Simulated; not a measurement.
# Se4I4As4, r2SCAN: a self-consistent calculation at fixed positions

Program: an electronic-structure code (development build), plane waves with its own PAW datasets. The cell is strained, with displaced atoms. It was generated, and needn't be a real material.

## Input

Lengths are in Å, energies in eV and positions fractional. Keys for the starting density, mixing and convergence are left out.

```yaml
crystal:
  lattice:
    - [8.946193, 0.064092, -0.053353]
    - [0.030375, 4.281974, 0.015094]
    - [-0.726609, 0.030358, 9.91197]
  atoms:
    - { symbol: Se, position: [0.082511, 0.013636, 0.159237] }
    - { symbol: Se, position: [0.401871, 0.548823, 0.32227] }
    - { symbol: Se, position: [0.896618, 0.8928, 0.840022] }
    - { symbol: Se, position: [0.633267, 0.441904, 0.695979] }
    - { symbol: I, position: [0.258413, 0.514989, 0.908216] }
    - { symbol: I, position: [0.210401, 0.939809, 0.580725] }
    - { symbol: I, position: [0.711425, 0.55765, 0.09713] }
    - { symbol: I, position: [0.755215, 0.975035, 0.387525] }
    - { symbol: As, position: [0.336681, 0.109318, 0.137617] }
    - { symbol: As, position: [0.171645, 0.671489, 0.350772] }
    - { symbol: As, position: [0.693567, 0.870825, 0.863755] }
    - { symbol: As, position: [0.839387, 0.380178, 0.636681] }
kpoints:
  mp_grid: { grid: [2, 4, 2], shift: [0.5, 0.5, 0.5] }
magnetization:
  spin_polarized: false
scf:
  occupations: { method: fermi_dirac }
  lower_state_search: "off"
hamiltonian:
  pseudopotentials: { kind: paw }
  xc: r2scan
basis:
  ecutwfc: 500
```

## Result

- Free energy: -71479.2288 eV per cell, -5956.6024 eV per atom (its zero depends on the PAW datasets)
- Energy extrapolated to zero smearing: -71479.2169 eV per cell
- Valence electrons: 192
- k-points at the start of the run: 8
- Spin: not polarised

Electrons near each atom are the smooth valence density's integral over a sphere (radii in Å: Se 1.40, I 1.40, As 1.40). The spheres may overlap, only waves up to 11 Å⁻¹ are summed, and the values aren't ionic charges.

| Atom | Electrons |
|---|---|
| Se 1 | 15.01 |
| Se 2 | 15.14 |
| Se 3 | 15.84 |
| Se 4 | 15.49 |
| I 5 | 15.03 |
| I 6 | 15.08 |
| I 7 | 15.05 |
| I 8 | 14.98 |
| As 9 | 13.76 |
| As 10 | 14.19 |
| As 11 | 14.84 |
| As 12 | 14.18 |

Long-wave Fourier components of the smooth valence density, as its integral over the cell times exp(-iG·r), in electrons:

| h k l | d, Å | Re | Im |
|---|---|---|---|
| 0 0 1 | 9.907 | 5.87 | -3.11 |
| 1 0 0 | 8.918 | 4.51 | 4.83 |
| 1 0 -1 | 6.905 | 32.9 | -3.82 |
| 1 0 1 | 6.382 | -36.1 | 7.64 |
| 0 0 2 | 4.954 | -20.0 | 3.41 |
| 1 0 -2 | 4.484 | 5.53 | -4.85 |
| 2 0 0 | 4.459 | -62.4 | -5.77 |
| 0 1 0 | 4.282 | 1.39 | 22.2 |
| 2 0 -1 | 4.192 | 1.07 | 7.78 |
| 1 0 2 | 4.192 | 1.48 | -9.91 |
| 2 0 1 | 3.951 | 1.53 | -5.30 |
| 0 1 1 | 3.941 | 5.33 | -5.11 |
| 0 1 -1 | 3.920 | -1.23 | 10.1 |
| 1 1 0 | 3.882 | 29.3 | 4.47 |

This state isn't known to be the ground state.
